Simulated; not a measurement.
# Be8Ta4, a composed functional: a self-consistent calculation at fixed positions

Program: an electronic-structure code (development build), plane waves with its own PAW datasets. The cell is a known structure type with other elements put in, then strained and with its atoms displaced. It was generated, and needn't be a real material.

## Input

Lengths are in Å, energies in eV and positions fractional. Keys for the starting density, mixing and convergence are left out.

```yaml
crystal:
  lattice:
    - [4.543453, -0.059986, -0.015072]
    - [-2.323676, 3.93139, -0.04479]
    - [-0.024673, -0.098907, 7.503031]
  atoms:
    - { symbol: Be, position: [0.884221, 0.71481, 0.242965] }
    - { symbol: Be, position: [0.14345, 0.778465, 0.748307] }
    - { symbol: Be, position: [0.355358, 0.166282, 0.250433] }
    - { symbol: Be, position: [0.171064, 0.337913, 0.781283] }
    - { symbol: Be, position: [0.828215, 0.153652, 0.255145] }
    - { symbol: Be, position: [0.714123, 0.847071, 0.729832] }
    - { symbol: Ta, position: [0.338712, 0.646136, 0.052143] }
    - { symbol: Ta, position: [0.710241, 0.335614, 0.557819] }
    - { symbol: Ta, position: [0.324, 0.663213, 0.441654] }
    - { symbol: Ta, position: [0.651438, 0.353759, 0.935525] }
    - { symbol: Be, position: [0.01992, 0.020853, 0.000827] }
    - { symbol: Be, position: [0.992046, 0.973363, 0.502532] }
kpoints:
  mp_grid: { grid: [5, 5, 3], shift: [0.0, 0.5, 0.5] }
magnetization:
  spin_polarized: false
scf:
  occupations: { method: fermi_dirac }
  lower_state_search: "off"
hamiltonian:
  pseudopotentials: { kind: paw }
  xc: { exchange: r2scan, correlation: pbe }
basis:
  ecutwfc: 500
```

## Result

- Free energy: -40515.9651 eV per cell, -3376.3304 eV per atom (its zero depends on the PAW datasets)
- Energy extrapolated to zero smearing: -40515.8503 eV per cell
- Valence electrons: 68
- k-points at the start of the run: 38
- Spin: not polarised

Electrons near each atom are the smooth valence density's integral over a sphere (radii in Å: Be 1.31, Ta 1.40). The spheres may overlap, only waves up to 11 Å⁻¹ are summed, and the values aren't ionic charges.

| Atom | Electrons |
|---|---|
| Be 1 | 2.36 |
| Be 2 | 2.47 |
| Be 3 | 2.33 |
| Be 4 | 2.54 |
| Be 5 | 2.35 |
| Be 6 | 2.39 |
| Ta 7 | 11.50 |
| Ta 8 | 11.51 |
| Ta 9 | 11.46 |
| Ta 10 | 11.49 |
| Be 11 | 2.47 |
| Be 12 | 2.43 |

Long-wave Fourier components of the smooth valence density, as its integral over the cell times exp(-iG·r), in electrons:

| h k l | d, Å | Re | Im |
|---|---|---|---|
| 0 0 1 | 7.501 | 0.09 | 0.78 |
| 1 -1 0 | 3.971 | -13.3 | 0.86 |
| 0 1 0 | 3.899 | -16.1 | 0.29 |
| 1 0 0 | 3.880 | -11.7 | 0.34 |
| 0 0 2 | 3.750 | 20.8 | 1.06 |
| 1 -1 1 | 3.521 | 12.5 | -1.19 |
| 1 -1 -1 | 3.499 | -3.62 | -0.41 |
| 0 1 -1 | 3.498 | -9.21 | 0.63 |
| 1 0 -1 | 3.474 | 5.57 | -1.85 |
| 0 1 1 | 3.422 | 6.05 | -1.18 |
| 1 0 1 | 3.420 | -11.2 | -1.06 |
| 0 1 -2 | 2.740 | -9.21 | 0.95 |
| 1 -1 2 | 2.737 | -6.43 | 1.73 |
| 1 0 -2 | 2.723 | -8.53 | 0.90 |

This state isn't known to be the ground state.
